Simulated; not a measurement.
# Pt4Hg2Se6, r2SCAN: a self-consistent calculation at fixed positions

Program: an electronic-structure code (development build), plane waves with its own PAW datasets. The cell is a slab in vacuum. It was generated, and needn't be a real material.

## Input

Lengths are in Å, energies in eV and positions fractional. Keys for the starting density, mixing and convergence are left out.

```yaml
crystal:
  lattice:
    - [7.158909, 0.0, 0.0]
    - [-4.2e-05, -8.880478, 0.0]
    - [0.0, 0.0, 20.0570361]
  atoms:
    - { symbol: Pt, position: [0.996503, 0.246539, 0.54193401] }
    - { symbol: Pt, position: [0.997474, 0.572392, 0.44019878] }
    - { symbol: Pt, position: [0.496777, 0.259927, 0.54526595] }
    - { symbol: Pt, position: [0.49778, 0.584174, 0.44524457] }
    - { symbol: Hg, position: [0.67505, 0.586198, 0.55179658] }
    - { symbol: Hg, position: [0.33552, 0.89045, 0.54317152] }
    - { symbol: Se, position: [0.187235, 0.880081, 0.42379143] }
    - { symbol: Se, position: [0.637969, 0.859563, 0.42627643] }
    - { symbol: Se, position: [0.179805, 0.574168, 0.52309746] }
    - { symbol: Se, position: [0.819432, 0.287735, 0.45500304] }
    - { symbol: Se, position: [0.825594, 0.935338, 0.57620857] }
    - { symbol: Se, position: [0.362944, 0.280572, 0.45813428] }
kpoints:
  mp_grid: { grid: [3, 2, 1], shift: [0.5, 0.0, 0.0] }
magnetization:
  spin_polarized: false
scf:
  occupations: { method: fermi_dirac }
  lower_state_search: "off"
hamiltonian:
  pseudopotentials: { kind: paw }
  xc: r2scan
efield:
  axis: 3
  dipole_correction: true
basis:
  ecutwfc: 500
```

## Result

- Free energy: -110658.7209 eV per cell, -9221.5601 eV per atom (its zero depends on the PAW datasets)
- Energy extrapolated to zero smearing: -110658.5108 eV per cell
- Valence electrons: 208
- k-points at the start of the run: 4
- Spin: not polarised

Electrons near each atom are the smooth valence density's integral over a sphere (radii in Å: Pt 1.40, Hg 1.40, Se 1.40). The spheres may overlap, only waves up to 11 Å⁻¹ are summed, and the values aren't ionic charges.

| Atom | Electrons |
|---|---|
| Pt 1 | 16.87 |
| Pt 2 | 16.98 |
| Pt 3 | 17.20 |
| Pt 4 | 16.76 |
| Hg 5 | 18.54 |
| Hg 6 | 18.43 |
| Se 7 | 14.67 |
| Se 8 | 14.63 |
| Se 9 | 15.24 |
| Se 10 | 15.07 |
| Se 11 | 14.58 |
| Se 12 | 15.55 |

Long-wave Fourier components of the smooth valence density, as the integral over the cell of the density times exp(-iG·r), in electrons:

| h k l | d, Å | Re | Im |
|---|---|---|---|
| 0 0 1 | 20.057 | -194 | -4.63 |
| 0 0 2 | 10.028 | 154 | 7.17 |
| 0 1 0 | 8.880 | -17.1 | 9.29 |
| 0 1 1 | 8.120 | 24.7 | -0.70 |
| 0 1 -1 | 8.120 | 11.5 | -12.2 |
| 1 0 0 | 7.159 | -11.8 | 0.34 |
| 1 0 1 | 6.742 | 5.73 | 1.65 |
| 1 0 -1 | 6.742 | 16.9 | 0.51 |
| 0 0 3 | 6.686 | -99.3 | -6.34 |
| 0 1 2 | 6.649 | -31.5 | -11.6 |
| 0 1 -2 | 6.649 | -9.54 | 9.38 |
| 1 0 2 | 5.827 | -0.93 | -5.64 |
| 1 0 -2 | 5.827 | -19.0 | -4.09 |
| 1 -1 0 | 5.573 | -4.92 | 0.37 |

This state isn't known to be the ground state.
